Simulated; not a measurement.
# Sb2Sr2Ti2O, r2SCAN: a self-consistent calculation at fixed positions

Program: an electronic-structure code (development build), plane waves with its own PAW datasets. The cell is disordered. It was generated, and needn't be a real material.

## Input

Lengths are in Å, energies in eV and positions fractional. Keys for the starting density, mixing and convergence are left out.

```yaml
crystal:
  lattice:
    - [5.659818, 0.791644, 0.964558]
    - [-0.347424, 5.676746, -0.324023]
    - [1.361765, 0.258913, 5.699653]
  atoms:
    - { symbol: Sb, position: [0.229939, 0.809312, 0.511749] }
    - { symbol: Sb, position: [0.886194, 0.549371, 0.846669] }
    - { symbol: Sr, position: [0.791456, 0.764816, 0.368212] }
    - { symbol: Sr, position: [0.449385, 0.290746, 0.416414] }
    - { symbol: Ti, position: [0.091855, 0.111031, 0.948949] }
    - { symbol: Ti, position: [0.350503, 0.575972, 0.987696] }
    - { symbol: O, position: [0.044999, 0.3497, 0.314404] }
kpoints:
  mp_grid: { grid: [4, 3, 4], shift: [0.0, 0.0, 0.0] }
magnetization:
  spin_polarized: false
scf:
  occupations: { method: tetrahedron }
  lower_state_search: "off"
hamiltonian:
  pseudopotentials: { kind: paw }
  xc: r2scan
basis:
  ecutwfc: 500
```

## Result

- Free energy: -25685.2963 eV per cell, -3669.3280 eV per atom (its zero depends on the PAW datasets)
- Valence electrons: 80
- k-points at the start of the run: 26
- Spin: not polarised

Electrons near each atom are the smooth valence density's integral over a sphere (radii in Å: Sb 1.40, Sr 1.40, Ti 1.40, O 0.95). The spheres may overlap, only waves up to 11 Å⁻¹ are summed, and the values aren't ionic charges.

| Atom | Electrons |
|---|---|
| Sb 1 | 13.39 |
| Sb 2 | 13.25 |
| Sr 3 | 8.20 |
| Sr 4 | 8.13 |
| Ti 5 | 10.56 |
| Ti 6 | 10.53 |
| O 7 | 5.51 |

Long-wave Fourier components of the smooth valence density, as its integral over the cell times exp(-iG·r), in electrons:

| h k l | d, Å | Re | Im |
|---|---|---|---|
| 0 1 0 | 5.675 | -13.2 | 9.54 |
| 0 0 1 | 5.381 | 0.46 | 0.78 |
| 1 0 0 | 5.307 | 13.6 | -14.4 |
| 1 0 1 | 4.867 | 7.25 | 8.39 |
| 1 1 0 | 4.049 | 0.61 | -6.52 |
| 0 1 -1 | 4.020 | -4.93 | -3.36 |
| 0 1 1 | 3.799 | -12.9 | -10.1 |
| 1 1 1 | 3.742 | 7.08 | -6.66 |
| 1 -1 0 | 3.723 | 2.16 | -5.74 |
| 1 -1 1 | 3.648 | 17.1 | 5.38 |
| 1 0 -1 | 3.197 | 6.84 | -3.21 |
| 1 0 2 | 2.911 | -11.1 | -10.0 |
| 1 1 -1 | 2.891 | -5.90 | -8.15 |
| 2 0 1 | 2.876 | 2.91 | 3.11 |

This state isn't known to be the ground state.
